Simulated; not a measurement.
# Ag2Cr4Au8, PBE: a self-consistent calculation at fixed positions

Program: an electronic-structure code (development build), plane waves with its own PAW datasets. The cell is a slab in vacuum. It was generated, and needn't be a real material.

## Input

Lengths are in Å, energies in eV and positions fractional. Keys for the starting density, mixing and convergence are left out.

```yaml
crystal:
  lattice:
    - [7.056213, 0.0, 0.0]
    - [3.487947, 6.151631, 0.0]
    - [0.0, 0.0, 15.334116]
  atoms:
    - { symbol: Ag, position: [0.372694, 0.36521, 0.279475] }
    - { symbol: Ag, position: [0.032763, 0.033816, 0.178383] }
    - { symbol: Cr, position: [0.531173, 0.536143, 0.041291] }
    - { symbol: Cr, position: [0.701839, 0.708052, 0.233862] }
    - { symbol: Cr, position: [0.541083, 0.025513, 0.039113] }
    - { symbol: Cr, position: [0.030338, 0.538927, 0.038494] }
    - { symbol: Au, position: [0.562523, 0.546643, 0.324749] }
    - { symbol: Au, position: [0.051002, 0.023934, 0.339612] }
    - { symbol: Au, position: [0.556245, 0.002559, 0.326226] }
    - { symbol: Au, position: [0.410033, 0.841707, 0.129099] }
    - { symbol: Au, position: [0.367425, 0.36397, 0.121973] }
    - { symbol: Au, position: [0.842979, 0.858259, 0.127901] }
    - { symbol: Au, position: [0.009013, 0.549108, 0.32481] }
    - { symbol: Au, position: [0.854816, 0.41358, 0.132039] }
kpoints:
  mp_grid: { grid: [3, 3, 1], shift: [0.5, 0.0, 0.0] }
magnetization:
  spin_polarized: false
scf:
  occupations: { method: fermi_dirac }
  lower_state_search: "off"
hamiltonian:
  pseudopotentials: { kind: paw }
  xc: pbe
basis:
  ecutwfc: 420
```

## Result

- Free energy: -133861.1826 eV per cell, -9561.5130 eV per atom (its zero depends on the PAW datasets)
- Energy extrapolated to zero smearing: -133860.5857 eV per cell
- Valence electrons: 246
- k-points at the start of the run: 5
- Spin: not polarised

Electrons near each atom are the smooth valence density's integral over a sphere (radii in Å: Ag 1.40, Cr 1.40, Au 1.40). The spheres may overlap, only waves up to 11 Å⁻¹ are summed, and the values aren't ionic charges.

| Atom | Electrons |
|---|---|
| Ag 1 | 18.70 |
| Ag 2 | 18.53 |
| Cr 3 | 13.35 |
| Cr 4 | 14.22 |
| Cr 5 | 13.40 |
| Cr 6 | 13.34 |
| Au 7 | 17.92 |
| Au 8 | 17.66 |
| Au 9 | 17.94 |
| Au 10 | 18.15 |
| Au 11 | 18.09 |
| Au 12 | 18.19 |
| Au 13 | 17.92 |
| Au 14 | 18.12 |

Long-wave Fourier components of the smooth valence density, as its integral over the cell times exp(-iG·r), in electrons:

| h k l | d, Å | Re | Im |
|---|---|---|---|
| 0 0 1 | 15.334 | 62.2 | -178 |
| 0 0 2 | 7.667 | -46.8 | -40.2 |
| 0 1 0 | 6.152 | -14.1 | 12.5 |
| 1 0 0 | 6.138 | -15.4 | 11.4 |
| 1 1 0 | 6.104 | -20.0 | 1.50 |
| 0 1 1 | 5.709 | -0.53 | 12.2 |
| 0 1 -1 | 5.709 | -16.4 | 0.45 |
| 1 0 1 | 5.699 | -1.06 | 12.8 |
| 1 0 -1 | 5.699 | -16.4 | -0.42 |
| 1 1 1 | 5.671 | -12.3 | 12.1 |
| 1 1 -1 | 5.671 | -9.18 | -8.38 |
| 0 0 3 | 5.111 | 31.2 | -32.8 |
| 0 1 2 | 4.798 | 1.26 | -1.77 |
| 0 1 -2 | 4.798 | -10.5 | 2.19 |

This state isn't known to be the ground state.
